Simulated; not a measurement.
# Au3In3La3, r2SCAN0: a self-consistent calculation at fixed positions

Program: an electronic-structure code (development build), plane waves with its own PAW datasets. The cell matches entry 1510189 of the Crystallography Open Database, at 1.037 times its volume per atom.

## Input

Lengths are in Å, energies in eV and positions fractional. Keys for the starting density, mixing and convergence are left out.

```yaml
crystal:
  lattice:
    - [7.822015, 0.0, 0.0]
    - [-3.911007, 6.774065, 0.0]
    - [0.0, 0.0, 4.368059]
  atoms:
    - { symbol: Au, position: [0.0, 0.0, 0.5] }
    - { symbol: In, position: [0.245, 0.0, 0.0] }
    - { symbol: In, position: [0.755, 0.755, 0.0] }
    - { symbol: In, position: [0.0, 0.245, 0.0] }
    - { symbol: Au, position: [0.3333, 0.6667, 0.0] }
    - { symbol: Au, position: [0.6667, 0.3333, 0.0] }
    - { symbol: La, position: [0.585, 0.0, 0.5] }
    - { symbol: La, position: [0.415, 0.415, 0.5] }
    - { symbol: La, position: [0.0, 0.585, 0.5] }
kpoints:
  mp_grid: { grid: [2, 2, 3], shift: [0, 0, 0] }
magnetization:
  spin_polarized: false
scf:
  occupations: { method: fermi_dirac }
hamiltonian:
  pseudopotentials: { kind: paw }
  xc: r2scan0
basis:
  ecutwfc: 500
```

## Result

The hybrid ran on the mesh above. Its free energy and density were then corrected to a 3×3×4 mesh, by adding the change that an r2SCAN run showed between the two meshes.

- Free energy: -75118.1251 eV per cell, -8346.4583 eV per atom (its zero depends on the PAW datasets)
- Valence electrons: 129
- k-points at the start of the run: 6
- Spin: not polarised

Electrons near each atom are the smooth valence density's integral over a sphere (radii in Å: Au 1.40, In 1.40, La 1.40). The spheres may overlap, only waves up to 11 Å⁻¹ are summed, and the values aren't ionic charges.

| Atom | Electrons |
|---|---|
| Au 1 | 17.94 |
| In 2 | 11.49 |
| In 3 | 11.49 |
| In 4 | 11.49 |
| Au 5 | 17.95 |
| Au 6 | 17.95 |
| La 7 | 8.11 |
| La 8 | 8.11 |
| La 9 | 8.11 |

Long-wave Fourier components of the smooth valence density, as its integral over the cell times exp(-iG·r), in electrons:

| h k l | d, Å | Re | Im |
|---|---|---|---|
| 0 1 0 | 6.774 | 5.97 | 0.00 |
| 1 0 0 | 6.774 | 5.97 | 0.00 |
| 1 -1 0 | 6.774 | 5.95 | 0.00 |
| 0 0 1 | 4.368 | 25.3 | 0.00 |
| 1 1 0 | 3.911 | 26.8 | -7.07 |
| 1 -2 0 | 3.911 | 26.8 | -7.07 |
| 2 -1 0 | 3.911 | 26.8 | 7.07 |
| 0 1 1 | 3.671 | -14.3 | 0.00 |
| 0 1 -1 | 3.671 | -14.3 | 0.00 |
| 1 0 1 | 3.671 | -14.3 | 0.00 |
| 1 0 -1 | 3.671 | -14.3 | 0.00 |
| 1 -1 1 | 3.671 | -14.3 | 0.00 |
| 1 -1 -1 | 3.671 | -14.3 | 0.00 |
| 0 2 0 | 3.387 | 0.87 | 0.00 |

This state isn't known to be the ground state.
